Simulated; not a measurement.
# La4Sn2Zn10, PBE: a self-consistent calculation at fixed positions

Program: an electronic-structure code (development build), plane waves with its own PAW datasets. The cell is strained, with displaced atoms. It was generated, and needn't be a real material.

## Input

Lengths are in Å, energies in eV and positions fractional. Keys for the starting density, mixing and convergence are left out.

```yaml
crystal:
  lattice:
    - [4.427634, 0.006834, 0.009517]
    - [2.201239, -8.123171, 0.070544]
    - [-0.019103, 0.071736, -8.794768]
  atoms:
    - { symbol: La, position: [0.746101, 0.40673, 0.739935] }
    - { symbol: La, position: [0.244928, 0.59726, 0.212666] }
    - { symbol: La, position: [0.073313, 0.006734, 0.969612] }
    - { symbol: La, position: [0.998504, 0.014333, 0.488802] }
    - { symbol: Sn, position: [0.416954, 0.129846, 0.701995] }
    - { symbol: Sn, position: [0.504791, 0.840487, 0.223823] }
    - { symbol: Zn, position: [0.233665, 0.611614, 0.895607] }
    - { symbol: Zn, position: [0.852417, 0.393113, 0.394185] }
    - { symbol: Zn, position: [0.82707, 0.366038, 0.089421] }
    - { symbol: Zn, position: [0.157868, 0.626284, 0.619846] }
    - { symbol: Zn, position: [0.325108, 0.274736, 0.015286] }
    - { symbol: Zn, position: [0.615599, 0.672134, 0.486259] }
    - { symbol: Zn, position: [0.630665, 0.7135, 0.980646] }
    - { symbol: Zn, position: [0.422108, 0.307671, 0.515664] }
    - { symbol: Zn, position: [0.577529, 0.820755, 0.731204] }
    - { symbol: Zn, position: [0.437688, 0.226337, 0.285584] }
kpoints:
  mp_grid: { grid: [4, 3, 2], shift: [0.5, 0.0, 0.0] }
magnetization:
  spin_polarized: false
scf:
  occupations: { method: fermi_dirac }
  lower_state_search: "off"
hamiltonian:
  pseudopotentials: { kind: paw }
  xc: pbe
basis:
  ecutwfc: 420
```

## Result

- Free energy: -70239.6110 eV per cell, -4389.9757 eV per atom (its zero depends on the PAW datasets)
- Energy extrapolated to zero smearing: -70239.4621 eV per cell
- Valence electrons: 192
- k-points at the start of the run: 12
- Spin: not polarised

Electrons near each atom are the smooth valence density's integral over a sphere (radii in Å: La 1.40, Sn 1.40, Zn 1.40). The spheres may overlap, only waves up to 11 Å⁻¹ are summed, and the values aren't ionic charges.

| Atom | Electrons |
|---|---|
| La 1 | 8.39 |
| La 2 | 8.49 |
| La 3 | 8.28 |
| La 4 | 8.28 |
| Sn 5 | 12.75 |
| Sn 6 | 12.64 |
| Zn 7 | 11.55 |
| Zn 8 | 11.47 |
| Zn 9 | 11.48 |
| Zn 10 | 11.39 |
| Zn 11 | 11.55 |
| Zn 12 | 11.52 |
| Zn 13 | 11.75 |
| Zn 14 | 12.06 |
| Zn 15 | 11.45 |
| Zn 16 | 11.52 |

Long-wave Fourier components of the smooth valence density, as its integral over the cell times exp(-iG·r), in electrons:

| h k l | d, Å | Re | Im |
|---|---|---|---|
| 0 0 1 | 8.794 | -2.78 | 3.27 |
| 0 1 0 | 8.126 | -21.3 | -1.41 |
| 0 1 -1 | 6.017 | 11.8 | 2.05 |
| 0 1 1 | 5.920 | -10.3 | 10.0 |
| 0 0 2 | 4.397 | 11.7 | -7.35 |
| 1 0 0 | 4.275 | -35.7 | -7.99 |
| 1 1 0 | 4.269 | -15.4 | -10.1 |
| 0 2 0 | 4.063 | -32.0 | -1.11 |
| 0 1 -2 | 3.894 | -12.9 | -3.13 |
| 1 1 -1 | 3.853 | 8.83 | -4.57 |
| 1 0 1 | 3.845 | 10.1 | -6.71 |
| 1 0 -1 | 3.845 | -1.72 | -6.17 |
| 0 1 2 | 3.841 | -15.2 | -7.99 |
| 1 1 1 | 3.827 | -9.86 | -9.94 |

This state isn't known to be the ground state.
